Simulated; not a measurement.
# Ag2F8Au2, LDA: a self-consistent calculation at fixed positions

Program: an electronic-structure code (development build), plane waves with its own PAW datasets. The cell is strained, with displaced atoms. It was generated, and needn't be a real material.

## Input

Lengths are in Å, energies in eV and positions fractional. Keys for the starting density, mixing and convergence are left out.

```yaml
crystal:
  lattice:
    - [0.017716, 5.882913, -0.112145]
    - [5.823945, 0.017716, -0.148791]
    - [3.05979, 3.055049, -5.737084]
  atoms:
    - { symbol: Ag, position: [0.270107, 0.259816, 0.487904] }
    - { symbol: Ag, position: [0.753606, 0.760803, 0.491842] }
    - { symbol: F, position: [0.545748, 0.054807, 0.233717] }
    - { symbol: F, position: [0.046409, 0.212372, 0.225368] }
    - { symbol: F, position: [0.206499, 0.721733, 0.242292] }
    - { symbol: F, position: [0.724708, 0.549118, 0.238771] }
    - { symbol: F, position: [0.947056, 0.779068, 0.764161] }
    - { symbol: F, position: [0.453971, 0.955513, 0.75034] }
    - { symbol: F, position: [0.290931, 0.447717, 0.764263] }
    - { symbol: F, position: [0.784083, 0.292084, 0.763189] }
    - { symbol: Au, position: [0.503602, 0.990826, 0.999693] }
    - { symbol: Au, position: [0.986517, 0.480977, 0.016894] }
kpoints:
  mp_grid: { grid: [4, 4, 3], shift: [0.5, 0.5, 0.0] }
magnetization:
  spin_polarized: false
scf:
  occupations: { method: cold, width: 0.1074 }
  lower_state_search: "off"
hamiltonian:
  pseudopotentials: { kind: paw }
  xc: lda
basis:
  ecutwfc: 420
```

## Result

- Free energy: -46984.7389 eV per cell, -3915.3949 eV per atom (its zero depends on the PAW datasets)
- Energy extrapolated to zero smearing: -46984.7389 eV per cell
- Valence electrons: 132
- k-points at the start of the run: 24
- Spin: not polarised

Electrons near each atom are the smooth valence density's integral over a sphere (radii in Å: Ag 1.40, F 0.96, Au 1.40). The spheres may overlap, only waves up to 11 Å⁻¹ are summed, and the values aren't ionic charges.

| Atom | Electrons |
|---|---|
| Ag 1 | 17.67 |
| Ag 2 | 17.68 |
| F 3 | 6.62 |
| F 4 | 6.77 |
| F 5 | 6.71 |
| F 6 | 6.70 |
| F 7 | 6.63 |
| F 8 | 6.60 |
| F 9 | 6.62 |
| F 10 | 6.68 |
| Au 11 | 18.26 |
| Au 12 | 18.56 |

Long-wave Fourier components of the smooth valence density, as the integral over the cell of the density times exp(-iG·r), in electrons:

| h k l | d, Å | Re | Im |
|---|---|---|---|
| 0 0 1 | 5.598 | 3.12 | -3.61 |
| 1 0 1 | 5.288 | 1.94 | -0.86 |
| 0 1 1 | 5.272 | -0.63 | -0.84 |
| 1 0 0 | 5.127 | -1.38 | 2.25 |
| 0 1 0 | 5.060 | 0.07 | -1.25 |
| 1 1 1 | 4.145 | -10.3 | -4.64 |
| 1 -1 0 | 4.126 | -10.6 | -0.38 |
| 1 1 2 | 3.435 | -54.5 | 0.90 |
| 1 -1 -1 | 3.336 | -51.5 | 1.90 |
| 1 -1 1 | 3.307 | -52.2 | 2.06 |
| 1 1 0 | 3.237 | -52.1 | 0.98 |
| 0 1 2 | 3.216 | -0.14 | 0.31 |
| 1 0 2 | 3.206 | -1.07 | -1.46 |
| 1 0 -1 | 3.099 | 2.28 | 3.38 |

This state isn't known to be the ground state.
